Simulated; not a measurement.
# Cl2O8Cu4As2, PBE: a self-consistent calculation at fixed positions

Program: an electronic-structure code (development build), plane waves with its own PAW datasets. The cell is strained, with displaced atoms. It was generated, and needn't be a real material.

## Input

Lengths are in Å, energies in eV and positions fractional. Keys for the starting density, mixing and convergence are left out.

```yaml
crystal:
  lattice:
    - [6.995114, -0.195341, 0.223462]
    - [-0.18716, 6.705593, 0.031235]
    - [0.062138, 0.026098, 5.030368]
  atoms:
    - { symbol: Cl, position: [0.233026, 0.250957, 0.846825] }
    - { symbol: Cl, position: [0.770577, 0.75525, 0.185266] }
    - { symbol: O, position: [0.224825, 0.548096, 0.34081] }
    - { symbol: O, position: [0.788765, 0.051704, 0.72555] }
    - { symbol: O, position: [0.759168, 0.456616, 0.700855] }
    - { symbol: O, position: [0.190931, 0.940183, 0.297427] }
    - { symbol: Cu, position: [0.983637, 0.013926, 0.024785] }
    - { symbol: Cu, position: [0.002358, 0.522553, 0.958761] }
    - { symbol: O, position: [0.435102, 0.747971, 0.641412] }
    - { symbol: O, position: [0.568271, 0.221875, 0.328806] }
    - { symbol: O, position: [0.065262, 0.765058, 0.791762] }
    - { symbol: O, position: [0.926817, 0.256695, 0.225342] }
    - { symbol: Cu, position: [0.249626, 0.25764, 0.314736] }
    - { symbol: Cu, position: [0.729768, 0.745278, 0.615326] }
    - { symbol: As, position: [0.257153, 0.758755, 0.505499] }
    - { symbol: As, position: [0.754833, 0.224404, 0.509893] }
kpoints:
  mp_grid: { grid: [3, 3, 4], shift: [0.5, 0.0, 0.0] }
magnetization:
  spin_polarized: false
scf:
  occupations: { method: fermi_dirac }
  lower_state_search: "off"
hamiltonian:
  pseudopotentials: { kind: paw }
  xc: pbe
basis:
  ecutwfc: 420
```

## Result

- Free energy: -42900.3118 eV per cell, -2681.2695 eV per atom (its zero depends on the PAW datasets)
- Energy extrapolated to zero smearing: -42900.0697 eV per cell
- Valence electrons: 168
- k-points at the start of the run: 19
- Spin: not polarised

Electrons near each atom are the smooth valence density's integral over a sphere (radii in Å: Cl 1.28, O 0.95, Cu 1.40, As 1.40). The spheres may overlap, only waves up to 11 Å⁻¹ are summed, and the values aren't ionic charges.

| Atom | Electrons |
|---|---|
| Cl 1 | 6.23 |
| Cl 2 | 6.30 |
| O 3 | 5.79 |
| O 4 | 5.83 |
| O 5 | 5.62 |
| O 6 | 5.74 |
| Cu 7 | 18.64 |
| Cu 8 | 18.49 |
| O 9 | 6.12 |
| O 10 | 5.75 |
| O 11 | 5.64 |
| O 12 | 5.64 |
| Cu 13 | 18.35 |
| Cu 14 | 18.55 |
| As 15 | 17.47 |
| As 16 | 16.51 |

Long-wave Fourier components of the smooth valence density, as its integral over the cell times exp(-iG·r), in electrons:

| h k l | d, Å | Re | Im |
|---|---|---|---|
| 1 0 0 | 6.984 | 39.0 | 2.04 |
| 0 1 0 | 6.697 | 2.72 | 1.63 |
| 0 0 1 | 5.026 | -16.6 | -1.92 |
| 1 -1 0 | 4.975 | 5.55 | 5.66 |
| 1 1 0 | 4.704 | -2.43 | 2.49 |
| 1 0 1 | 4.168 | 11.5 | -3.54 |
| 0 1 1 | 4.043 | -29.5 | -13.6 |
| 0 1 -1 | 3.997 | 30.3 | -0.21 |
| 1 0 -1 | 3.995 | 67.1 | -2.68 |
| 1 -1 1 | 3.577 | 11.4 | -13.9 |
| 1 1 1 | 3.502 | -7.27 | 3.80 |
| 1 -1 -1 | 3.496 | 11.2 | 5.85 |
| 2 0 0 | 3.492 | -33.6 | -1.31 |
| 1 1 -1 | 3.370 | -12.6 | 4.15 |

This state isn't known to be the ground state.
